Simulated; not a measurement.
# Cr, a composed functional: a self-consistent calculation at fixed positions

Program: an electronic-structure code (development build), plane waves with its own PAW datasets. The system is an isolated atom, molecule or cluster in a periodic box.

## Input

Lengths are in Å, energies in eV and positions fractional. Keys for the starting density, mixing and convergence are left out.

```yaml
crystal:
  lattice:
    - [8.116612, 0.0, 0.0]
    - [0.0, 7.718967, 0.0]
    - [0.0, 0.0, 7.965047]
  atoms:
    - { symbol: Cr, position: [0.5, 0.5, 0.5], spin: 6.0 }
kpoints:
  mp_grid: { grid: [1, 1, 1], shift: [0.0, 0.0, 0.0] }
magnetization:
  spin_polarized: true
scf:
  occupations: { method: gaussian, width: 0.017 }
hamiltonian:
  pseudopotentials: { kind: paw }
  xc: { exchange: pbe, correlation: vwn5 }
basis:
  ecutwfc: 420
```

## Result

- Free energy: -3400.0066 eV per cell, -3400.0066 eV per atom (its zero depends on the PAW datasets)
- Energy extrapolated to zero smearing: -3400.0066 eV per cell
- Valence electrons: 14
- k-points at the start of the run: 1
- Spin: collinear
- Total spin moment of the cell: about 6.0 μB

Electrons near each atom are the smooth valence density's integral over a sphere (radii in Å: Cr 1.40). The spheres may overlap, only waves up to 11 Å⁻¹ are summed, and the values aren't ionic charges. The spin moments are the program's own, from other spheres that don't overlap.

| Atom | Electrons | Spin moment, μB |
|---|---|---|
| Cr 1 | 12.77 | 5.95 |

Long-wave Fourier components of the smooth valence density, as its integral over the cell times exp(-iG·r), in electrons:

| h k l | d, Å | Re | Im |
|---|---|---|---|
| 1 0 0 | 8.117 | -13.1 | 0.00 |
| 0 0 1 | 7.965 | -13.0 | 0.00 |
| 0 1 0 | 7.719 | -13.0 | 0.00 |
| 1 0 1 | 5.685 | 12.3 | 0.00 |
| 1 0 -1 | 5.685 | 12.3 | 0.00 |
| 1 1 0 | 5.593 | 12.2 | 0.00 |
| 1 -1 0 | 5.593 | 12.2 | 0.00 |
| 0 1 1 | 5.543 | 12.2 | 0.00 |
| 0 1 -1 | 5.543 | 12.2 | 0.00 |
| 1 1 1 | 4.577 | -11.5 | 0.00 |
| 1 1 -1 | 4.577 | -11.5 | 0.00 |
| 1 -1 1 | 4.577 | -11.5 | 0.00 |
| 1 -1 -1 | 4.577 | -11.5 | 0.00 |
| 2 0 0 | 4.058 | 11.1 | 0.00 |

This state isn't known to be the ground state.
